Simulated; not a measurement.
# Cu6S4K2, r2SCAN: a self-consistent calculation at fixed positions

Program: an electronic-structure code (development build), plane waves with its own PAW datasets. The cell is strained, with displaced atoms. It was generated, and needn't be a real material.

## Input

Lengths are in Å, energies in eV and positions fractional. Keys for the starting density, mixing and convergence are left out.

```yaml
crystal:
  lattice:
    - [0.03029, 3.959777, -0.003227]
    - [7.421586, -1.923188, 0.072426]
    - [3.212814, 0.031181, -7.405151]
  atoms:
    - { symbol: Cu, position: [0.043931, 0.115656, 0.603385] }
    - { symbol: Cu, position: [0.944026, 0.86785, 0.404578] }
    - { symbol: S, position: [0.208242, 0.397448, 0.322359] }
    - { symbol: S, position: [0.798102, 0.607465, 0.690114] }
    - { symbol: Cu, position: [0.691605, 0.380338, 0.566738] }
    - { symbol: Cu, position: [0.314857, 0.633916, 0.420608] }
    - { symbol: K, position: [0.128264, 0.278174, 0.956793] }
    - { symbol: K, position: [0.854465, 0.720098, 0.049815] }
    - { symbol: Cu, position: [0.593204, 0.189987, 0.353004] }
    - { symbol: Cu, position: [0.401241, 0.803937, 0.647838] }
    - { symbol: S, position: [0.519376, 0.028618, 0.764799] }
    - { symbol: S, position: [0.497572, 0.963336, 0.243385] }
kpoints:
  mp_grid: { grid: [5, 3, 3], shift: [0.5, 0.5, 0.0] }
magnetization:
  spin_polarized: false
scf:
  occupations: { method: fermi_dirac }
  lower_state_search: "off"
hamiltonian:
  pseudopotentials: { kind: paw }
  xc: r2scan
basis:
  ecutwfc: 500
```

## Result

- Free energy: -46502.3048 eV per cell, -3875.1921 eV per atom (its zero depends on the PAW datasets)
- Energy extrapolated to zero smearing: -46502.3045 eV per cell
- Valence electrons: 156
- k-points at the start of the run: 23
- Spin: not polarised

Electrons near each atom are the smooth valence density's integral over a sphere (radii in Å: Cu 1.40, S 1.32, K 1.40). The spheres may overlap, only waves up to 11 Å⁻¹ are summed, and the values aren't ionic charges.

| Atom | Electrons |
|---|---|
| Cu 1 | 18.65 |
| Cu 2 | 18.74 |
| S 3 | 5.45 |
| S 4 | 5.43 |
| Cu 5 | 18.55 |
| Cu 6 | 18.77 |
| K 7 | 7.86 |
| K 8 | 7.87 |
| Cu 9 | 18.66 |
| Cu 10 | 18.69 |
| S 11 | 5.49 |
| S 12 | 5.53 |

Long-wave Fourier components of the smooth valence density, as the integral over the cell of the density times exp(-iG·r), in electrons:

| h k l | d, Å | Re | Im |
|---|---|---|---|
| 0 0 1 | 7.435 | -71.8 | -0.64 |
| 0 1 0 | 6.850 | 12.2 | 3.06 |
| 0 1 1 | 6.439 | -4.49 | -0.77 |
| 0 1 -1 | 4.276 | -4.37 | -3.02 |
| 0 1 2 | 3.981 | -15.2 | -1.46 |
| 1 0 0 | 3.817 | -5.41 | 1.73 |
| 1 -1 0 | 3.790 | -7.31 | 0.26 |
| 0 0 2 | 3.718 | 18.2 | 1.40 |
| 0 2 1 | 3.707 | -0.59 | 1.83 |
| 1 0 1 | 3.559 | 11.0 | 0.94 |
| 1 -1 -1 | 3.532 | 15.0 | 0.41 |
| 0 2 0 | 3.425 | -26.3 | -0.67 |
| 1 0 -1 | 3.253 | 4.08 | -2.73 |
| 1 -1 1 | 3.241 | 2.89 | 2.52 |

This state isn't known to be the ground state.
